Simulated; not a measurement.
# P2Ge4S8, r2SCAN: a self-consistent calculation at fixed positions

Program: an electronic-structure code (development build), plane waves with its own PAW datasets. The cell is a known structure type with other elements put in, then strained and with its atoms displaced. It was generated, and needn't be a real material.

## Input

Lengths are in Å, energies in eV and positions fractional. Keys for the starting density, mixing and convergence are left out.

```yaml
crystal:
  lattice:
    - [0.059189, 4.920576, 5.023404]
    - [5.128705, 0.028778, 5.053815]
    - [5.230866, 5.053148, -0.073382]
  atoms:
    - { symbol: P, position: [0.040057, 0.971935, 0.99749] }
    - { symbol: P, position: [0.253848, 0.250811, 0.239582] }
    - { symbol: Ge, position: [0.690754, 0.61523, 0.596343] }
    - { symbol: Ge, position: [0.108076, 0.612731, 0.613995] }
    - { symbol: Ge, position: [0.630104, 0.628527, 0.133244] }
    - { symbol: Ge, position: [0.6389, 0.107878, 0.677463] }
    - { symbol: S, position: [0.373057, 0.346787, 0.389551] }
    - { symbol: S, position: [0.374491, 0.846306, 0.90501] }
    - { symbol: S, position: [0.366213, 0.435793, 0.787044] }
    - { symbol: S, position: [0.864382, 0.450657, 0.820354] }
    - { symbol: S, position: [0.832851, 0.38624, 0.374345] }
    - { symbol: S, position: [0.854933, 0.873514, 0.874269] }
    - { symbol: S, position: [0.358467, 0.796476, 0.443926] }
    - { symbol: S, position: [0.865418, 0.905012, 0.384994] }
kpoints:
  mp_grid: { grid: [3, 3, 3], shift: [0.5, 0.5, 0.5] }
magnetization:
  spin_polarized: false
scf:
  occupations: { method: fermi_dirac, width: 0.072 }
  lower_state_search: "off"
hamiltonian:
  pseudopotentials: { kind: paw }
  xc: r2scan
basis:
  ecutwfc: 500
```

## Result

- Free energy: -25970.4295 eV per cell, -1855.0307 eV per atom (its zero depends on the PAW datasets)
- Energy extrapolated to zero smearing: -25970.3896 eV per cell
- Valence electrons: 114
- k-points at the start of the run: 14
- Spin: not polarised

Electrons near each atom are the smooth valence density's integral over a sphere (radii in Å: P 1.39, Ge 1.40, S 1.32). The spheres may overlap, only waves up to 11 Å⁻¹ are summed, and the values aren't ionic charges.

| Atom | Electrons |
|---|---|
| P 1 | 4.78 |
| P 2 | 4.29 |
| Ge 3 | 13.41 |
| Ge 4 | 13.67 |
| Ge 5 | 13.12 |
| Ge 6 | 13.27 |
| S 7 | 5.39 |
| S 8 | 5.66 |
| S 9 | 5.52 |
| S 10 | 5.86 |
| S 11 | 5.51 |
| S 12 | 5.64 |
| S 13 | 5.46 |
| S 14 | 5.45 |

Long-wave Fourier components of the smooth valence density, as its integral over the cell times exp(-iG·r), in electrons:

| h k l | d, Å | Re | Im |
|---|---|---|---|
| 0 0 1 | 5.967 | -17.4 | 17.3 |
| 1 1 1 | 5.852 | -15.9 | -16.7 |
| 0 1 0 | 5.809 | -17.7 | 18.6 |
| 1 0 0 | 5.760 | -9.11 | 18.4 |
| 0 1 1 | 5.148 | 7.24 | 0.78 |
| 1 1 0 | 5.074 | -4.16 | 1.28 |
| 1 0 1 | 4.970 | -6.32 | 0.55 |
| 1 1 2 | 3.634 | 2.94 | -3.20 |
| 1 0 -1 | 3.628 | 2.55 | -3.62 |
| 1 2 1 | 3.600 | 5.16 | 3.14 |
| 0 1 -1 | 3.587 | 8.87 | -1.03 |
| 1 -1 0 | 3.520 | 3.85 | -3.03 |
| 2 1 1 | 3.515 | 6.20 | -5.37 |
| 0 1 2 | 3.131 | 11.7 | 27.0 |

This state isn't known to be the ground state.
